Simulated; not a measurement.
# Br12Ir4, a composed functional: a self-consistent calculation at fixed positions

Program: an electronic-structure code (development build), plane waves with its own PAW datasets. The cell is a known structure type with other elements put in, at an estimated volume. It was generated, and needn't be a real material.

## Input

Lengths are in Å, energies in eV and positions fractional. Keys for the starting density, mixing and convergence are left out.

```yaml
crystal:
  lattice:
    - [-3.639544, 5.137256, 0.0]
    - [3.639544, 0.0, 10.902923]
    - [3.639544, 5.137256, 0.0]
  atoms:
    - { symbol: Br, position: [0.2784, 0.0746, 0.4476] }
    - { symbol: Br, position: [0.7962, 0.0746, 0.9778] }
    - { symbol: Br, position: [0.9778, 0.4254, 0.7962] }
    - { symbol: Br, position: [0.4476, 0.4254, 0.2784] }
    - { symbol: Br, position: [0.7216, 0.9254, 0.5524] }
    - { symbol: Br, position: [0.2038, 0.9254, 0.0222] }
    - { symbol: Br, position: [0.0222, 0.5746, 0.2038] }
    - { symbol: Br, position: [0.5524, 0.5746, 0.7216] }
    - { symbol: Ir, position: [0.04164, 0.08328, 0.20836] }
    - { symbol: Ir, position: [0.20836, 0.41672, 0.04164] }
    - { symbol: Ir, position: [0.95836, 0.91672, 0.79164] }
    - { symbol: Ir, position: [0.79164, 0.58328, 0.95836] }
    - { symbol: Br, position: [0.3445, 0.25, 0.9055] }
    - { symbol: Br, position: [0.9055, 0.25, 0.3445] }
    - { symbol: Br, position: [0.6555, 0.75, 0.0945] }
    - { symbol: Br, position: [0.0945, 0.75, 0.6555] }
kpoints:
  mp_grid: { grid: [3, 2, 3], shift: [0.0, 0.5, 0.0] }
magnetization:
  spin_polarized: false
scf:
  occupations: { method: fermi_dirac }
  lower_state_search: "off"
hamiltonian:
  pseudopotentials: { kind: paw }
  xc: { exchange: { rpw86: 0.66, pbe: 0.34 }, correlation: pbe }
basis:
  ecutwfc: 420
```

## Result

- Free energy: -81619.6346 eV per cell, -5101.2272 eV per atom (its zero depends on the PAW datasets)
- Energy extrapolated to zero smearing: -81619.6341 eV per cell
- Valence electrons: 152
- k-points at the start of the run: 6
- Spin: not polarised

Electrons near each atom are the smooth valence density's integral over a sphere (radii in Å: Br 1.40, Ir 1.40). The spheres may overlap, only waves up to 11 Å⁻¹ are summed, and the values aren't ionic charges.

| Atom | Electrons |
|---|---|
| Br 1 | 6.18 |
| Br 2 | 6.18 |
| Br 3 | 6.18 |
| Br 4 | 6.18 |
| Br 5 | 6.18 |
| Br 6 | 6.18 |
| Br 7 | 6.18 |
| Br 8 | 6.18 |
| Ir 9 | 16.13 |
| Ir 10 | 16.13 |
| Ir 11 | 16.13 |
| Ir 12 | 16.13 |
| Br 13 | 6.25 |
| Br 14 | 6.25 |
| Br 15 | 6.25 |
| Br 16 | 6.25 |

Long-wave Fourier components of the smooth valence density, as the integral over the cell of the density times exp(-iG·r), in electrons:

| h k l | d, Å | Re | Im |
|---|---|---|---|
| 0 0 1 | 5.731 | 39.9 | 0.00 |
| 0 1 1 | 5.731 | -39.9 | 0.00 |
| 1 0 0 | 5.731 | 39.9 | 0.00 |
| 1 -1 0 | 5.731 | 39.9 | 0.00 |
| 0 2 0 | 5.452 | 32.2 | 0.00 |
| 1 1 1 | 4.647 | -28.4 | 0.00 |
| 1 -1 1 | 4.647 | 28.4 | 0.00 |
| 0 1 -1 | 4.599 | 2.83 | 0.00 |
| 0 2 1 | 4.599 | -2.83 | 0.00 |
| 1 1 0 | 4.599 | -2.83 | 0.00 |
| 1 -2 0 | 4.599 | -2.83 | 0.00 |
| 0 2 -1 | 3.515 | 27.2 | 0.00 |
| 0 3 1 | 3.515 | -27.2 | 0.00 |
| 1 2 0 | 3.515 | 27.2 | 0.00 |

This state isn't known to be the ground state.
